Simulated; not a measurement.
# Eu5Ca, PBE +U: a self-consistent calculation at fixed positions

Program: an electronic-structure code (development build), plane waves with its own PAW datasets. The cell is a known structure type with other elements put in, at an estimated volume. It was generated, and needn't be a real material.

## Input

Lengths are in Å, energies in eV and positions fractional. Keys for the starting density, mixing and convergence are left out.

```yaml
crystal:
  lattice:
    - [3.32570127, 5.76027835, 0.0]
    - [-3.32570127, 5.76027835, 0.0]
    - [0.0, 0.0, 5.4268927]
  atoms:
    - { symbol: Eu, position: [0.3333, 0.3334, 0.0], spin: 6.0 }
    - { symbol: Eu, position: [0.6666, 0.6667, 0.0], spin: 6.0 }
    - { symbol: Eu, position: [0.5, 0.5, 0.5], spin: 6.0 }
    - { symbol: Eu, position: [0.5, 0.0, 0.5], spin: 6.0 }
    - { symbol: Eu, position: [0.0, 0.5, 0.5], spin: 6.0 }
    - { symbol: Ca, position: [0.0, 0.0, 0.0] }
kpoints:
  mp_grid: { grid: [3, 3, 4], shift: [0.0, 0.0, 0.5] }
magnetization:
  spin_polarized: true
scf:
  occupations: { method: fermi_dirac }
  lower_state_search: "off"
hamiltonian:
  pseudopotentials: { kind: paw }
  xc: pbe
  hubbard:
    projectors: all-electron-ortho-atomic
    sites: [{ species: Eu, l: f, u_eff: 6.14 }]
basis:
  ecutwfc: 420
```

## Result

- Free energy: -45645.0365 eV per cell, -7607.5061 eV per atom (its zero depends on the PAW datasets)
- Valence electrons: 95
- Spin: collinear
- Total spin moment of the cell: about 39.0 μB

Electrons near each atom are the smooth valence density's integral over a sphere (radii in Å: Eu 1.40, Ca 1.40). The spheres may overlap, only waves up to 11 Å⁻¹ are summed, and the values aren't ionic charges. The spin moments are the program's own, from other spheres that don't overlap.

| Atom | Electrons | Spin moment, μB |
|---|---|---|
| Eu 1 | 15.01 | 7.22 |
| Eu 2 | 15.01 | 7.22 |
| Eu 3 | 15.04 | 7.27 |
| Eu 4 | 15.04 | 7.27 |
| Eu 5 | 15.04 | 7.27 |
| Ca 6 | 8.32 | 0.14 |

Long-wave Fourier components of the smooth valence density, as its integral over the cell times exp(-iG·r), in electrons:

| h k l | d, Å | Re | Im |
|---|---|---|---|
| 0 1 0 | 5.760 | -20.2 | 0.00 |
| 1 0 0 | 5.760 | -20.2 | 0.00 |
| 1 1 0 | 5.760 | -20.2 | 0.00 |
| 0 0 1 | 5.427 | -5.95 | 0.00 |
| 0 1 1 | 3.950 | 6.77 | 0.00 |
| 0 1 -1 | 3.950 | 6.77 | 0.00 |
| 1 0 1 | 3.950 | 6.77 | 0.00 |
| 1 0 -1 | 3.950 | 6.77 | 0.00 |
| 1 1 1 | 3.950 | 6.77 | 0.00 |
| 1 1 -1 | 3.950 | 6.77 | 0.00 |
| 1 -1 0 | 3.326 | 16.8 | 0.01 |
| 1 2 0 | 3.326 | 16.8 | -0.01 |
| 2 1 0 | 3.326 | 16.8 | 0.01 |
| 0 2 0 | 2.880 | 24.1 | 0.01 |

This state isn't known to be the ground state.
